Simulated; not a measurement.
# MoMnSr2O6, PBE +U: a self-consistent calculation at fixed positions

Program: an electronic-structure code (development build), plane waves with its own PAW datasets. The cell is a known structure type with other elements put in, at an estimated volume. It was generated, and needn't be a real material.

## Input

Lengths are in Å, energies in eV and positions fractional. Keys for the starting density, mixing and convergence are left out.

```yaml
crystal:
  lattice:
    - [0.0, 3.95451089, 3.95451089]
    - [3.95451089, 0.0, 3.95451089]
    - [3.95451089, 3.95451089, 0.0]
  atoms:
    - { symbol: Mo, position: [0.0, 0.0, 0.0], spin: 2.0 }
    - { symbol: Mn, position: [0.5, 0.5, 0.5], spin: -4.5 }
    - { symbol: Sr, position: [0.25, 0.25, 0.25] }
    - { symbol: Sr, position: [0.75, 0.75, 0.75] }
    - { symbol: O, position: [0.75, 0.25, 0.25] }
    - { symbol: O, position: [0.25, 0.75, 0.25] }
    - { symbol: O, position: [0.25, 0.75, 0.75] }
    - { symbol: O, position: [0.75, 0.25, 0.75] }
    - { symbol: O, position: [0.25, 0.25, 0.75] }
    - { symbol: O, position: [0.75, 0.75, 0.25] }
kpoints:
  mp_grid: { grid: [4, 4, 4], shift: [0.0, 0.0, 0.0] }
magnetization:
  spin_polarized: true
scf:
  occupations: { method: gaussian, width: 0.0196 }
hamiltonian:
  pseudopotentials: { kind: paw }
  xc: pbe
  hubbard:
    projectors: all-electron-ortho-atomic
    sites:
      - { species: Mn, l: d, u_eff: 3.93 }
      - { species: Mo, l: d, u_eff: 3.81 }
      - { species: O, l: p, u_eff: 0.0 }
    v: [{ species: [Mn, O], l: [d, p], v: 1.44, r_cut: 2.373 }]
basis:
  ecutwfc: 420
```

## Result

- Free energy: -19351.1058 eV per cell, -1935.1106 eV per atom (its zero depends on the PAW datasets)
- Energy extrapolated to zero smearing: -19351.1056 eV per cell
- Valence electrons: 85
- k-points at the start of the run: 36 (the crystal's symmetry wasn't imposed)
- Spin: collinear
- Total spin moment of the cell: about -2.8 μB

Electrons near each atom are the smooth valence density's integral over a sphere (radii in Å: Mo 1.40, Mn 1.40, Sr 1.40, O 0.95). The spheres may overlap, only waves up to 11 Å⁻¹ are summed, and the values aren't ionic charges. The spin moments are the program's own, from other spheres that don't overlap.

| Atom | Electrons | Spin moment, μB |
|---|---|---|
| Mo 1 | 13.34 | 0.52 |
| Mn 2 | 15.14 | -3.18 |
| Sr 3 | 8.03 | 0.00 |
| Sr 4 | 8.03 | 0.00 |
| O 5 | 5.73 | -0.03 |
| O 6 | 5.73 | -0.03 |
| O 7 | 5.73 | -0.03 |
| O 8 | 5.73 | -0.03 |
| O 9 | 5.72 | 0.03 |
| O 10 | 5.72 | 0.03 |

Long-wave Fourier components of the smooth valence density, as the integral over the cell of the density times exp(-iG·r), in electrons:

| h k l | d, Å | Re | Im |
|---|---|---|---|
| 0 0 1 | 4.566 | -2.06 | 0.00 |
| 0 1 0 | 4.566 | -2.09 | 0.00 |
| 1 0 0 | 4.566 | -2.07 | 0.00 |
| 1 1 1 | 4.566 | -2.06 | 0.00 |
| 0 1 1 | 3.954 | 19.3 | 0.00 |
| 1 0 1 | 3.954 | 19.3 | 0.00 |
| 1 1 0 | 3.954 | 19.3 | 0.00 |
| 0 1 -1 | 2.796 | 16.6 | 0.00 |
| 1 0 -1 | 2.796 | 16.7 | 0.00 |
| 1 1 2 | 2.796 | 16.7 | 0.00 |
| 1 2 1 | 2.796 | 16.6 | 0.00 |
| 1 -1 0 | 2.796 | 16.5 | 0.00 |
| 2 1 1 | 2.796 | 16.7 | 0.00 |
| 0 1 2 | 2.385 | -2.96 | 0.00 |

This state isn't known to be the ground state.
